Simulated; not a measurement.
# I2CH2, r2SCAN: a self-consistent calculation at fixed positions

Program: an electronic-structure code (development build), plane waves with its own PAW datasets. The cell matches entry 2100678 of the Crystallography Open Database, at 1.036 times its volume per atom.

## Input

Lengths are in Å, energies in eV and positions fractional. Keys for the starting density, mixing and convergence are left out.

```yaml
crystal:
  lattice:
    - [-3.749223, 0.0, 2.425385]
    - [3.749223, 0.0, 2.425385]
    - [0.0, 6.646006, 2.425385]
  atoms:
    - { symbol: I, position: [0.10695, 0.10695, 0.27046] }
    - { symbol: I, position: [0.37741, 0.37741, 0.72954] }
    - { symbol: C, position: [0.99674, 0.99674, 0.0] }
    - { symbol: H, position: [0.76458, 0.98842, 0.0] }
    - { symbol: H, position: [0.98842, 0.76458, 0.0] }
kpoints:
  mp_grid: { grid: [5, 5, 3], shift: [0.5, 0.5, 0.5] }
magnetization:
  spin_polarized: false
scf:
  occupations: { method: fermi_dirac, width: 0.0373 }
  lower_state_search: "off"
hamiltonian:
  pseudopotentials: { kind: paw }
  xc: r2scan
basis:
  ecutwfc: 500
```

## Result

- Free energy: -15339.1050 eV per cell, -3067.8210 eV per atom (its zero depends on the PAW datasets)
- Energy extrapolated to zero smearing: -15339.1050 eV per cell
- Valence electrons: 40
- k-points at the start of the run: 24
- Spin: not polarised

Electrons near each atom are the smooth valence density's integral over a sphere (radii in Å: I 1.40, C 1.06, H 0.66). The spheres may overlap, only waves up to 11 Å⁻¹ are summed, and the values aren't ionic charges.

| Atom | Electrons |
|---|---|
| I 1 | 15.10 |
| I 2 | 15.10 |
| C 3 | 4.28 |
| H 4 | 0.96 |
| H 5 | 0.96 |

Long-wave Fourier components of the smooth valence density, as its integral over the cell times exp(-iG·r), in electrons:

| h k l | d, Å | Re | Im |
|---|---|---|---|
| 0 0 1 | 6.646 | 1.43 | 0.00 |
| 0 1 0 | 3.894 | 4.42 | -15.2 |
| 0 1 1 | 3.894 | 4.42 | -15.2 |
| 1 0 0 | 3.894 | 4.42 | -15.2 |
| 1 0 1 | 3.894 | 4.42 | -15.2 |
| 1 -1 0 | 3.749 | 26.6 | 0.00 |
| 0 0 2 | 3.323 | -17.5 | 0.00 |
| 1 -1 1 | 3.265 | 0.12 | 0.00 |
| 1 -1 -1 | 3.265 | 0.12 | 0.00 |
| 0 1 2 | 2.998 | 2.12 | 17.5 |
| 0 1 -1 | 2.998 | 2.12 | 17.5 |
| 1 0 2 | 2.998 | 2.12 | 17.5 |
| 1 0 -1 | 2.998 | 2.12 | 17.5 |
| 1 -1 2 | 2.487 | -14.2 | 0.00 |

This state isn't known to be the ground state.
